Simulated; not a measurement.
# K2TeCl6, r2SCAN: a self-consistent calculation at fixed positions

Program: an electronic-structure code (development build), plane waves with its own PAW datasets. The cell is a known structure type with other elements put in, at an estimated volume. It was generated, and needn't be a real material.

## Input

Lengths are in Å, energies in eV and positions fractional. Keys for the starting density, mixing and convergence are left out.

```yaml
crystal:
  lattice:
    - [0.0, 4.961142, 4.961142]
    - [4.961142, 0.0, 4.961142]
    - [4.961142, 4.961142, 0.0]
  atoms:
    - { symbol: K, position: [0.25, 0.25, 0.25] }
    - { symbol: K, position: [0.75, 0.75, 0.75] }
    - { symbol: Te, position: [0.0, 0.0, 0.0] }
    - { symbol: Cl, position: [0.76, 0.24, 0.24] }
    - { symbol: Cl, position: [0.24, 0.76, 0.24] }
    - { symbol: Cl, position: [0.24, 0.76, 0.76] }
    - { symbol: Cl, position: [0.76, 0.24, 0.76] }
    - { symbol: Cl, position: [0.24, 0.24, 0.76] }
    - { symbol: Cl, position: [0.76, 0.76, 0.24] }
kpoints:
  mp_grid: { grid: [3, 3, 3], shift: [0.0, 0.0, 0.0] }
magnetization:
  spin_polarized: false
scf:
  occupations: { method: fermi_dirac }
  lower_state_search: "off"
hamiltonian:
  pseudopotentials: { kind: paw }
  xc: r2scan
basis:
  ecutwfc: 500
```

## Result

- Free energy: -16592.8096 eV per cell, -1843.6455 eV per atom (its zero depends on the PAW datasets)
- Energy extrapolated to zero smearing: -16592.8096 eV per cell
- Valence electrons: 76
- k-points at the start of the run: 4
- Spin: not polarised

Electrons near each atom are the smooth valence density's integral over a sphere (radii in Å: K 1.40, Te 1.40, Cl 1.28). The spheres may overlap, only waves up to 11 Å⁻¹ are summed, and the values aren't ionic charges.

| Atom | Electrons |
|---|---|
| K 1 | 7.78 |
| K 2 | 7.78 |
| Te 3 | 14.28 |
| Cl 4 | 6.30 |
| Cl 5 | 6.30 |
| Cl 6 | 6.30 |
| Cl 7 | 6.30 |
| Cl 8 | 6.30 |
| Cl 9 | 6.30 |

Long-wave Fourier components of the smooth valence density, as its integral over the cell times exp(-iG·r), in electrons:

| h k l | d, Å | Re | Im |
|---|---|---|---|
| 0 0 1 | 5.729 | 15.4 | 0.00 |
| 0 1 0 | 5.729 | 15.4 | 0.00 |
| 1 0 0 | 5.729 | 15.4 | 0.00 |
| 1 1 1 | 5.729 | 15.4 | 0.00 |
| 0 1 1 | 4.961 | 9.81 | 0.00 |
| 1 0 1 | 4.961 | 9.81 | 0.00 |
| 1 1 0 | 4.961 | 9.81 | 0.00 |
| 1 2 1 | 3.508 | 13.3 | 0.00 |
| 2 1 1 | 3.508 | 13.3 | 0.00 |
| 0 1 -1 | 3.508 | 13.3 | 0.00 |
| 1 0 -1 | 3.508 | 13.3 | 0.00 |
| 1 1 2 | 3.508 | 13.3 | 0.00 |
| 1 -1 0 | 3.508 | 13.3 | 0.00 |
| 1 2 2 | 2.992 | 8.75 | 0.00 |

This state isn't known to be the ground state.
